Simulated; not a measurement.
# CsIn2, HSE06: a self-consistent calculation at fixed positions

Program: an electronic-structure code (development build), plane waves with its own PAW datasets. The cell is a known structure type with other elements put in, at an estimated volume. It was generated, and needn't be a real material.

## Input

Lengths are in Å, energies in eV and positions fractional. Keys for the starting density, mixing and convergence are left out.

```yaml
crystal:
  lattice:
    - [0.0, 3.538679, 3.538679]
    - [3.538679, 0.0, 3.538679]
    - [3.538679, 3.538679, 0.0]
  atoms:
    - { symbol: Cs, position: [0.0, 0.0, 0.0] }
    - { symbol: In, position: [0.25, 0.25, 0.25] }
    - { symbol: In, position: [0.75, 0.75, 0.75] }
kpoints:
  mp_grid: { grid: [3, 3, 3], shift: [0, 0, 0] }
magnetization:
  spin_polarized: false
scf:
  occupations: { method: fermi_dirac }
hamiltonian:
  pseudopotentials: { kind: paw }
  xc: hse06
basis:
  ecutwfc: 420
```

## Result

The hybrid ran on the mesh above. Its free energy and density were then corrected to a 5×5×5 mesh, by adding the change that a PBE run showed between the two meshes.

- Free energy: -16875.4458 eV per cell, -5625.1486 eV per atom (its zero depends on the PAW datasets)
- Valence electrons: 35
- k-points at the start of the run: 4
- Spin: not polarised

Electrons near each atom are the smooth valence density's integral over a sphere (radii in Å: Cs 1.40, In 1.40). The spheres may overlap, only waves up to 11 Å⁻¹ are summed, and the values aren't ionic charges.

| Atom | Electrons |
|---|---|
| Cs 1 | 6.92 |
| In 2 | 11.46 |
| In 3 | 11.46 |

Long-wave Fourier components of the smooth valence density, as its integral over the cell times exp(-iG·r), in electrons:

| h k l | d, Å | Re | Im |
|---|---|---|---|
| 0 0 1 | 4.086 | 4.71 | 0.00 |
| 0 1 0 | 4.086 | 4.71 | 0.00 |
| 1 0 0 | 4.086 | 4.71 | 0.00 |
| 1 1 1 | 4.086 | 4.71 | 0.00 |
| 0 1 1 | 3.539 | -13.2 | 0.00 |
| 1 0 1 | 3.539 | -13.2 | 0.00 |
| 1 1 0 | 3.539 | -13.2 | 0.00 |
| 0 1 -1 | 2.502 | 14.4 | 0.00 |
| 1 0 -1 | 2.502 | 14.4 | 0.00 |
| 1 1 2 | 2.502 | 14.4 | 0.00 |
| 1 2 1 | 2.502 | 14.4 | 0.00 |
| 1 -1 0 | 2.502 | 14.4 | 0.00 |
| 2 1 1 | 2.502 | 14.4 | 0.00 |
| 0 1 2 | 2.134 | 0.90 | 0.00 |

This state isn't known to be the ground state.
